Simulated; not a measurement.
# O8Re2Pb2, LDA with spin-orbit coupling: a self-consistent calculation at fixed positions

Program: an electronic-structure code (development build), plane waves with its own PAW datasets. The cell is a known structure type with other elements put in, then strained and with its atoms displaced. It was generated, and needn't be a real material.

## Input

Lengths are in Å, energies in eV and positions fractional. Keys for the starting density, mixing and convergence are left out.

```yaml
crystal:
  lattice:
    - [3.731325, -0.008133, -0.020497]
    - [1.881461, -7.235189, 0.087336]
    - [0.029547, 0.072419, -5.252959]
  atoms:
    - { symbol: O, position: [0.180071, 0.627827, 0.52404] }
    - { symbol: O, position: [0.835195, 0.369245, 0.041838] }
    - { symbol: O, position: [0.849936, 0.371286, 0.477541] }
    - { symbol: O, position: [0.222096, 0.615043, 0.974039] }
    - { symbol: Re, position: [0.096559, 0.817915, 0.753782] }
    - { symbol: Re, position: [0.933669, 0.151689, 0.258387] }
    - { symbol: Pb, position: [0.312099, 0.37627, 0.759373] }
    - { symbol: Pb, position: [0.718004, 0.606772, 0.268928] }
    - { symbol: O, position: [0.59216, 0.833839, 0.745588] }
    - { symbol: O, position: [0.451778, 0.178356, 0.258329] }
    - { symbol: O, position: [0.035898, 0.005112, 0.964218] }
    - { symbol: O, position: [0.981532, 0.003664, 0.537354] }
kpoints:
  mp_grid: { grid: [5, 3, 4], shift: [0.5, 0.0, 0.0] }
magnetization:
  noncollinear: true
  spin_orbit: true
scf:
  occupations: { method: fermi_dirac, width: 0.0239 }
hamiltonian:
  pseudopotentials: { kind: paw_fr }
  xc: lda
total_charge: 1
basis:
  ecutwfc: 420
```

## Result

- Free energy: -48993.4124 eV per cell, -4082.7844 eV per atom (its zero depends on the PAW datasets)
- Energy extrapolated to zero smearing: -48993.4085 eV per cell
- Valence electrons: 105
- k-points at the start of the run: 31
- Spin: spinor wavefunctions, with every site's spin moment under 0.01 μB

Electrons near each atom are the smooth valence density's integral over a sphere (radii in Å: O 0.95, Re 1.40, Pb 1.40). The spheres may overlap, only waves up to 11 Å⁻¹ are summed, and the values aren't ionic charges.

| Atom | Electrons |
|---|---|
| O 1 | 5.83 |
| O 2 | 5.74 |
| O 3 | 5.76 |
| O 4 | 5.78 |
| Re 5 | 15.78 |
| Re 6 | 15.01 |
| Pb 7 | 12.16 |
| Pb 8 | 12.29 |
| O 9 | 5.81 |
| O 10 | 5.81 |
| O 11 | 5.93 |
| O 12 | 5.87 |

Long-wave Fourier components of the smooth valence density, as its integral over the cell times exp(-iG·r), in electrons:

| h k l | d, Å | Re | Im |
|---|---|---|---|
| 0 1 0 | 7.229 | -4.62 | -0.66 |
| 0 0 1 | 5.251 | -1.56 | 2.08 |
| 0 1 -1 | 4.305 | 16.8 | -2.52 |
| 0 1 1 | 4.194 | -16.8 | 1.27 |
| 1 1 0 | 3.617 | 17.2 | 0.11 |
| 0 2 0 | 3.615 | -3.24 | -1.60 |
| 1 0 0 | 3.609 | 20.2 | -1.39 |
| 0 2 -1 | 3.016 | 33.1 | 3.21 |
| 1 0 1 | 2.999 | 19.7 | -3.33 |
| 1 1 1 | 2.984 | -17.9 | 1.50 |
| 1 1 -1 | 2.973 | 20.5 | -2.03 |
| 1 2 0 | 2.957 | 7.17 | 0.24 |
| 1 0 -1 | 2.950 | -22.2 | -3.03 |
| 1 -1 0 | 2.944 | 4.42 | 0.59 |

This state isn't known to be the ground state.
